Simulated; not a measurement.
# Fe10Al10, PBE: a self-consistent calculation at fixed positions

Program: an electronic-structure code (development build), plane waves with its own PAW datasets. The cell is a slab in vacuum. It was generated, and needn't be a real material.

## Input

Lengths are in Å, energies in eV and positions fractional. Keys for the starting density, mixing and convergence are left out.

```yaml
crystal:
  lattice:
    - [4.033969, 0.0, 0.0]
    - [-0.065279, 2.954884, 0.0]
    - [0.0, 0.0, 28.064023]
  atoms:
    - { symbol: Fe, position: [0.762195, 0.540131, 0.041053] }
    - { symbol: Fe, position: [0.302968, 0.506577, 0.106579] }
    - { symbol: Fe, position: [0.83523, 0.458456, 0.18141] }
    - { symbol: Fe, position: [0.333782, 0.436303, 0.251861] }
    - { symbol: Fe, position: [0.851517, 0.474496, 0.318001] }
    - { symbol: Fe, position: [0.431667, 0.448714, 0.389805] }
    - { symbol: Fe, position: [0.938587, 0.3976, 0.467327] }
    - { symbol: Fe, position: [0.484512, 0.460838, 0.543569] }
    - { symbol: Fe, position: [0.963418, 0.393811, 0.610128] }
    - { symbol: Fe, position: [0.512429, 0.394241, 0.679621] }
    - { symbol: Al, position: [0.302151, 0.001058, 0.034897] }
    - { symbol: Al, position: [0.775371, 0.96853, 0.106864] }
    - { symbol: Al, position: [0.335514, 0.949867, 0.179451] }
    - { symbol: Al, position: [0.864762, 0.978566, 0.255607] }
    - { symbol: Al, position: [0.366499, 0.963081, 0.324273] }
    - { symbol: Al, position: [0.885564, 0.892845, 0.395746] }
    - { symbol: Al, position: [0.472981, 0.917108, 0.470829] }
    - { symbol: Al, position: [0.929305, 0.917463, 0.546786] }
    - { symbol: Al, position: [0.50485, 0.868527, 0.608189] }
    - { symbol: Al, position: [0.033271, 0.875257, 0.682761] }
kpoints:
  mp_grid: { grid: [5, 6, 1], shift: [0.0, 0.0, 0.0] }
magnetization:
  spin_polarized: false
scf:
  occupations: { method: fermi_dirac }
  lower_state_search: "off"
hamiltonian:
  pseudopotentials: { kind: paw }
  xc: pbe
basis:
  ecutwfc: 420
```

## Result

- Free energy: -50180.0937 eV per cell, -2509.0047 eV per atom (its zero depends on the PAW datasets)
- Energy extrapolated to zero smearing: -50179.5848 eV per cell
- Valence electrons: 190
- k-points at the start of the run: 16
- Spin: not polarised

Electrons near each atom are the smooth valence density's integral over a sphere (radii in Å: Fe 1.40, Al 1.40). The spheres may overlap, only waves up to 11 Å⁻¹ are summed, and the values aren't ionic charges.

| Atom | Electrons |
|---|---|
| Fe 1 | 15.91 |
| Fe 2 | 16.07 |
| Fe 3 | 15.96 |
| Fe 4 | 16.08 |
| Fe 5 | 16.19 |
| Fe 6 | 16.07 |
| Fe 7 | 15.93 |
| Fe 8 | 16.25 |
| Fe 9 | 16.24 |
| Fe 10 | 15.76 |
| Al 11 | 2.41 |
| Al 12 | 2.80 |
| Al 13 | 2.65 |
| Al 14 | 2.88 |
| Al 15 | 2.79 |
| Al 16 | 2.66 |
| Al 17 | 2.56 |
| Al 18 | 2.91 |
| Al 19 | 2.99 |
| Al 20 | 2.36 |

Long-wave Fourier components of the smooth valence density, as its integral over the cell times exp(-iG·r), in electrons:

| h k l | d, Å | Re | Im |
|---|---|---|---|
| 0 0 1 | 28.064 | -41.1 | -51.1 |
| 0 0 2 | 14.032 | 6.04 | -43.1 |
| 0 0 3 | 9.355 | 13.7 | -2.48 |
| 0 0 4 | 7.016 | -10.2 | -9.17 |
| 0 0 5 | 5.613 | -6.08 | -18.0 |
| 0 0 6 | 4.677 | 2.40 | -10.2 |
| 1 0 0 | 4.033 | -8.72 | 13.5 |
| 0 0 7 | 4.009 | -1.67 | -0.25 |
| 1 0 1 | 3.992 | 1.92 | -5.46 |
| 1 0 -1 | 3.992 | 3.23 | 5.60 |
| 1 0 2 | 3.876 | 5.83 | 10.0 |
| 1 0 -2 | 3.876 | 2.44 | 6.29 |
| 1 0 3 | 3.704 | -9.30 | 17.2 |
| 1 0 -3 | 3.704 | -8.88 | 0.24 |

This state isn't known to be the ground state.
